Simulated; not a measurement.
# SnTl2Cl5, PBEsol: a self-consistent calculation at fixed positions

Program: an electronic-structure code (development build), plane waves with its own PAW datasets. The cell is a crystal's, with a point defect. It was generated, and needn't be a real material.

## Input

Lengths are in Å, energies in eV and positions fractional. Keys for the starting density, mixing and convergence are left out.

```yaml
crystal:
  lattice:
    - [0.017971, 4.764389, 5.000131]
    - [4.701035, -0.100905, 5.119007]
    - [4.868459, 5.050689, -0.26833]
  atoms:
    - { symbol: Sn, position: [0.006436, 0.993485, 0.010837] }
    - { symbol: Tl, position: [0.276688, 0.225953, 0.255983] }
    - { symbol: Tl, position: [0.758997, 0.741337, 0.750262] }
    - { symbol: Cl, position: [0.723984, 0.240648, 0.241062] }
    - { symbol: Cl, position: [0.242031, 0.752852, 0.234299] }
    - { symbol: Cl, position: [0.227409, 0.751596, 0.761045] }
    - { symbol: Cl, position: [0.765744, 0.245288, 0.762817] }
    - { symbol: Cl, position: [0.222771, 0.252599, 0.768977] }
kpoints:
  mp_grid: { grid: [3, 3, 3], shift: [0.5, 0.0, 0.0] }
magnetization:
  spin_polarized: false
scf:
  occupations: { method: fermi_dirac }
  lower_state_search: "off"
hamiltonian:
  pseudopotentials: { kind: paw }
  xc: pbesol
total_charge: 1
basis:
  ecutwfc: 420
```

## Result

- Free energy: -33855.9708 eV per cell, -4231.9963 eV per atom (its zero depends on the PAW datasets)
- Energy extrapolated to zero smearing: -33855.9707 eV per cell
- Valence electrons: 74
- k-points at the start of the run: 14
- Spin: not polarised

Electrons near each atom are the smooth valence density's integral over a sphere (radii in Å: Sn 1.40, Tl 1.40, Cl 1.28). The spheres may overlap, only waves up to 11 Å⁻¹ are summed, and the values aren't ionic charges.

| Atom | Electrons |
|---|---|
| Sn 1 | 12.41 |
| Tl 2 | 11.05 |
| Tl 3 | 11.05 |
| Cl 4 | 6.20 |
| Cl 5 | 6.20 |
| Cl 6 | 6.16 |
| Cl 7 | 6.15 |
| Cl 8 | 6.15 |

Long-wave Fourier components of the smooth valence density, as its integral over the cell times exp(-iG·r), in electrons:

| h k l | d, Å | Re | Im |
|---|---|---|---|
| 0 0 1 | 6.007 | 13.8 | 5.36 |
| 0 1 0 | 5.737 | 13.1 | -5.46 |
| 1 1 1 | 5.609 | 15.0 | -6.42 |
| 1 0 0 | 5.573 | 12.0 | -6.13 |
| 1 1 0 | 5.181 | 7.51 | 1.02 |
| 1 0 1 | 4.945 | -3.46 | 3.40 |
| 0 1 1 | 4.772 | -3.48 | -2.67 |
| 0 1 -1 | 3.720 | 21.3 | 2.81 |
| 1 0 -1 | 3.560 | 21.1 | -4.20 |
| 1 1 2 | 3.498 | 12.6 | -3.70 |
| 1 2 1 | 3.462 | 20.7 | -0.89 |
| 2 1 1 | 3.450 | 20.0 | -1.25 |
| 1 -1 0 | 3.373 | 11.6 | -4.04 |
| 1 1 -1 | 3.192 | 8.12 | 4.30 |

This state isn't known to be the ground state.
